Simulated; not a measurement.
# Se8Sr4Ge2, a composed functional: a self-consistent calculation at fixed positions

Program: an electronic-structure code (development build), plane waves with its own PAW datasets. The cell matches entry 1536638 of the Crystallography Open Database, at 1.005 times its volume per atom.

## Input

Lengths are in Å, energies in eV and positions fractional. Keys for the starting density, mixing and convergence are left out.

```yaml
crystal:
  lattice:
    - [-10.301957, 0.0, 0.0]
    - [0.0, -5.280705, 3.71197]
    - [0.0, 5.280705, 3.71197]
  atoms:
    - { symbol: Se, position: [0.4381, 0.1397, 0.5761] }
    - { symbol: Se, position: [0.5619, 0.5761, 0.1397] }
    - { symbol: Se, position: [0.0619, 0.1397, 0.5761] }
    - { symbol: Se, position: [0.9381, 0.5761, 0.1397] }
    - { symbol: Sr, position: [0.75, 0.3625, 0.7417] }
    - { symbol: Sr, position: [0.25, 0.7417, 0.3625] }
    - { symbol: Se, position: [0.75, 0.8363, 0.6957] }
    - { symbol: Se, position: [0.25, 0.6957, 0.8363] }
    - { symbol: Ge, position: [0.75, 0.7632, 0.3122] }
    - { symbol: Ge, position: [0.25, 0.3122, 0.7632] }
    - { symbol: Se, position: [0.75, 0.1121, 0.2645] }
    - { symbol: Se, position: [0.25, 0.2645, 0.1121] }
    - { symbol: Sr, position: [0.0, 0.0, 0.0] }
    - { symbol: Sr, position: [0.5, 0.0, 0.0] }
kpoints:
  mp_grid: { grid: [2, 3, 3], shift: [0.0, 0.0, 0.0] }
magnetization:
  spin_polarized: false
scf:
  occupations: { method: fermi_dirac }
  lower_state_search: "off"
hamiltonian:
  pseudopotentials: { kind: paw }
  xc: { exchange: { slater: 0.4, b88: 0.6 }, correlation: pbe }
basis:
  ecutwfc: 420
```

## Result

- Free energy: -65917.3942 eV per cell, -4708.3853 eV per atom (its zero depends on the PAW datasets)
- Energy extrapolated to zero smearing: -65917.3942 eV per cell
- Valence electrons: 196
- k-points at the start of the run: 8
- Spin: not polarised

Electrons near each atom are the smooth valence density's integral over a sphere (radii in Å: Se 1.40, Sr 1.40, Ge 1.40). The spheres may overlap, only waves up to 11 Å⁻¹ are summed, and the values aren't ionic charges.

| Atom | Electrons |
|---|---|
| Se 1 | 15.01 |
| Se 2 | 15.01 |
| Se 3 | 15.01 |
| Se 4 | 15.01 |
| Sr 5 | 8.00 |
| Sr 6 | 8.00 |
| Se 7 | 15.07 |
| Se 8 | 15.07 |
| Ge 9 | 13.15 |
| Ge 10 | 13.15 |
| Se 11 | 15.13 |
| Se 12 | 15.13 |
| Sr 13 | 8.02 |
| Sr 14 | 8.02 |

Long-wave Fourier components of the smooth valence density, as its integral over the cell times exp(-iG·r), in electrons:

| h k l | d, Å | Re | Im |
|---|---|---|---|
| 0 0 1 | 6.074 | 11.6 | -3.94 |
| 0 1 0 | 6.074 | 11.6 | -3.94 |
| 0 1 -1 | 5.281 | -36.5 | 0.00 |
| 1 0 1 | 5.232 | 27.0 | -8.82 |
| 1 0 -1 | 5.232 | -27.0 | -8.82 |
| 1 1 0 | 5.232 | -27.0 | 8.82 |
| 1 -1 0 | 5.232 | 27.0 | 8.82 |
| 2 0 0 | 5.151 | -39.8 | 0.00 |
| 1 1 -1 | 4.699 | 4.33 | 0.00 |
| 1 -1 1 | 4.699 | -4.33 | 0.00 |
| 2 0 1 | 3.928 | 4.15 | -9.73 |
| 2 0 -1 | 3.928 | 4.15 | 9.73 |
| 2 1 0 | 3.928 | 4.15 | -9.73 |
| 2 -1 0 | 3.928 | 4.15 | 9.73 |

This state isn't known to be the ground state.
